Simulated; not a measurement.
# NiBaFe2O5, PBE with on-site exact exchange: a self-consistent calculation at fixed positions

Program: an electronic-structure code (development build), plane waves with its own PAW datasets. The cell is a known structure type with other elements put in, at an estimated volume. It was generated, and needn't be a real material.

## Input

Lengths are in Å, energies in eV and positions fractional. Keys for the starting density, mixing and convergence are left out.

```yaml
crystal:
  lattice:
    - [3.76325687, 0.0, 0.0]
    - [0.0, 3.75886537, 0.0]
    - [0.0, 0.0, 7.24970927]
  symmetry: { detect: false, time_reversal: true }
  atoms:
    - { symbol: Ni, position: [0.0, 0.0, 0.5], spin: 2.0 }
    - { symbol: Ba, position: [0.0, 0.0, 0.0] }
    - { symbol: Fe, position: [0.5, 0.5, 0.2634], spin: 4.0 }
    - { symbol: Fe, position: [0.5, 0.5, 0.7366], spin: 4.0 }
    - { symbol: O, position: [0.5, 0.5, 0.0] }
    - { symbol: O, position: [0.5, 0.0, 0.3153] }
    - { symbol: O, position: [0.5, 0.0, 0.6847] }
    - { symbol: O, position: [0.0, 0.5, 0.3121] }
    - { symbol: O, position: [0.0, 0.5, 0.6879] }
kpoints:
  mp_grid: { grid: [5, 5, 3], shift: [0.0, 0.0, 0.5] }
magnetization:
  spin_polarized: true
scf:
  occupations: { method: fermi_dirac }
  lower_state_search: standard
hamiltonian:
  pseudopotentials: { kind: paw }
  xc: pbe
  hubbard:
    projectors: all-electron-ortho-atomic
    sites:
      - { species: Fe, l: d, exx: { coeff: 0.26 } }
      - { species: Ni, l: d, exx: { coeff: 0.19 } }
basis:
  ecutwfc: 420
```

## Result

- Free energy: -23563.1426 eV per cell, -2618.1270 eV per atom (its zero depends on the PAW datasets)
- Energy extrapolated to zero smearing: -23563.1266 eV per cell
- Valence electrons: 90
- k-points at the start of the run: 38
- Spin: collinear
- Total spin moment of the cell: about -2.0 μB

Electrons near each atom are the smooth valence density's integral over a sphere (radii in Å: Ni 1.38, Ba 1.40, Fe 1.40, O 0.95). The spheres may overlap, only waves up to 11 Å⁻¹ are summed, and the values aren't ionic charges. The spin moments are the program's own, from other spheres that don't overlap.

| Atom | Electrons | Spin moment, μB |
|---|---|---|
| Ni 1 | 16.95 | -1.77 |
| Ba 2 | 7.49 | 0.00 |
| Fe 3 | 16.34 | 3.84 |
| Fe 4 | 16.34 | -3.84 |
| O 5 | 5.79 | 0.00 |
| O 6 | 5.74 | 0.13 |
| O 7 | 5.74 | -0.23 |
| O 8 | 5.74 | 0.16 |
| O 9 | 5.75 | -0.22 |

Long-wave Fourier components of the smooth valence density, as its integral over the cell times exp(-iG·r), in electrons:

| h k l | d, Å | Re | Im |
|---|---|---|---|
| 0 0 1 | 7.250 | -14.5 | 0.00 |
| 1 0 0 | 3.763 | -10.2 | 0.00 |
| 0 1 0 | 3.759 | -10.3 | 0.00 |
| 0 0 2 | 3.625 | -14.0 | 0.00 |
| 1 0 1 | 3.340 | -12.6 | 0.00 |
| 1 0 -1 | 3.340 | -12.6 | 0.00 |
| 0 1 1 | 3.337 | -13.0 | 0.00 |
| 0 1 -1 | 3.337 | -13.0 | 0.00 |
| 1 1 0 | 2.659 | 23.5 | 0.00 |
| 1 -1 0 | 2.659 | 23.5 | 0.00 |
| 1 0 2 | 2.611 | 30.9 | 0.00 |
| 1 0 -2 | 2.611 | 30.9 | 0.00 |
| 0 1 2 | 2.609 | 31.4 | 0.00 |
| 0 1 -2 | 2.609 | 31.4 | 0.00 |

This state isn't known to be the ground state.
